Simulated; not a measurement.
# Ge3SnAg8S16Ba4, r2SCAN: a self-consistent calculation at fixed positions

Program: an electronic-structure code (development build), plane waves with its own PAW datasets. The cell is a crystal's, with a point defect. It was generated, and needn't be a real material.

## Input

Lengths are in Å, energies in eV and positions fractional. Keys for the starting density, mixing and convergence are left out.

```yaml
crystal:
  lattice:
    - [-10.298894, 3.35037, 4.020459]
    - [6.864086, -0.026819, 8.059051]
    - [0.016172, 6.792245, -0.036615]
  atoms:
    - { symbol: Ge, position: [0.250077, 0.381541, 0.870446] }
    - { symbol: Sn, position: [0.25063, 0.883894, 0.388893] }
    - { symbol: Ge, position: [0.749724, 0.121874, 0.635809] }
    - { symbol: Ge, position: [0.742684, 0.623019, 0.140042] }
    - { symbol: Ag, position: [0.125493, 0.184537, 0.451555] }
    - { symbol: Ag, position: [0.131283, 0.691732, 0.940113] }
    - { symbol: Ag, position: [0.625357, 0.930352, 0.194041] }
    - { symbol: Ag, position: [0.620495, 0.440417, 0.685481] }
    - { symbol: Ag, position: [0.38493, 0.573263, 0.335547] }
    - { symbol: Ag, position: [0.37415, 0.066969, 0.815809] }
    - { symbol: Ag, position: [0.872445, 0.315678, 0.066701] }
    - { symbol: Ag, position: [0.886572, 0.803332, 0.55427] }
    - { symbol: S, position: [0.073843, 0.297149, 0.151479] }
    - { symbol: S, position: [0.084324, 0.801751, 0.6463] }
    - { symbol: S, position: [0.570949, 0.058897, 0.903995] }
    - { symbol: S, position: [0.56914, 0.545043, 0.409764] }
    - { symbol: S, position: [0.237352, 0.534765, 0.694292] }
    - { symbol: S, position: [0.231498, 0.040124, 0.190745] }
    - { symbol: S, position: [0.738414, 0.790556, 0.933997] }
    - { symbol: S, position: [0.738638, 0.292182, 0.446047] }
    - { symbol: S, position: [0.258604, 0.70319, 0.172641] }
    - { symbol: S, position: [0.264808, 0.211598, 0.67938] }
    - { symbol: S, position: [0.762541, 0.95834, 0.436952] }
    - { symbol: S, position: [0.77242, 0.455071, 0.933709] }
    - { symbol: S, position: [0.422999, 0.445216, 0.987222] }
    - { symbol: S, position: [0.415122, 0.939129, 0.479754] }
    - { symbol: S, position: [0.917739, 0.194101, 0.726043] }
    - { symbol: S, position: [0.917341, 0.691238, 0.221141] }
    - { symbol: Ba, position: [0.003686, 0.998221, 0.0026] }
    - { symbol: Ba, position: [0.996002, 0.511362, 0.49849] }
    - { symbol: Ba, position: [0.506903, 0.757631, 0.736182] }
    - { symbol: Ba, position: [0.504093, 0.248393, 0.244148] }
kpoints:
  mp_grid: { grid: [2, 2, 3], shift: [0.0, 0.5, 0.5] }
magnetization:
  spin_polarized: false
scf:
  occupations: { method: fermi_dirac, width: 0.0193 }
  lower_state_search: "off"
hamiltonian:
  pseudopotentials: { kind: paw }
  xc: r2scan
basis:
  ecutwfc: 500
```

## Result

- Free energy: -118156.8308 eV per cell, -3692.4010 eV per atom (its zero depends on the PAW datasets)
- Energy extrapolated to zero smearing: -118156.8308 eV per cell
- Valence electrons: 344
- k-points at the start of the run: 6
- Spin: not polarised

Electrons near each atom are the smooth valence density's integral over a sphere (radii in Å: Ge 1.40, Sn 1.40, Ag 1.40, S 1.32, Ba 1.40). The spheres may overlap, only waves up to 11 Å⁻¹ are summed, and the values aren't ionic charges.

| Atom | Electrons |
|---|---|
| Ge 1 | 13.41 |
| Sn 2 | 13.06 |
| Ge 3 | 13.43 |
| Ge 4 | 13.32 |
| Ag 5 | 18.01 |
| Ag 6 | 18.05 |
| Ag 7 | 17.97 |
| Ag 8 | 18.00 |
| Ag 9 | 18.05 |
| Ag 10 | 18.02 |
| Ag 11 | 18.04 |
| Ag 12 | 18.01 |
| S 13 | 5.36 |
| S 14 | 5.65 |
| S 15 | 5.41 |
| S 16 | 5.48 |
| S 17 | 5.54 |
| S 18 | 5.53 |
| S 19 | 5.36 |
| S 20 | 5.39 |
| S 21 | 5.43 |
| S 22 | 5.44 |
| S 23 | 5.42 |
| S 24 | 5.39 |
| S 25 | 5.36 |
| S 26 | 5.69 |
| S 27 | 5.48 |
| S 28 | 5.49 |
| Ba 29 | 7.32 |
| Ba 30 | 7.33 |
| Ba 31 | 7.32 |
| Ba 32 | 7.33 |

Long-wave Fourier components of the smooth valence density, as its integral over the cell times exp(-iG·r), in electrons:

| h k l | d, Å | Re | Im |
|---|---|---|---|
| 1 0 0 | 10.465 | -1.24 | -0.54 |
| 0 1 0 | 10.008 | -0.71 | 2.25 |
| 1 -1 0 | 8.808 | 0.93 | -2.99 |
| 0 0 1 | 6.480 | -4.75 | 1.91 |
| 1 0 1 | 6.440 | 6.31 | 0.87 |
| 1 1 0 | 6.282 | 1.76 | -2.54 |
| 1 -1 1 | 5.704 | -4.96 | -0.94 |
| 0 1 1 | 5.686 | 4.36 | -2.80 |
| 2 -1 0 | 5.419 | -2.68 | -4.64 |
| 2 0 0 | 5.232 | -33.6 | -0.94 |
| 1 -2 0 | 5.226 | -35.1 | -0.61 |
| 0 1 -1 | 5.222 | -36.4 | -4.16 |
| 1 1 1 | 5.167 | -39.3 | 2.99 |
| 0 2 0 | 5.004 | -1.13 | -3.06 |

This state isn't known to be the ground state.
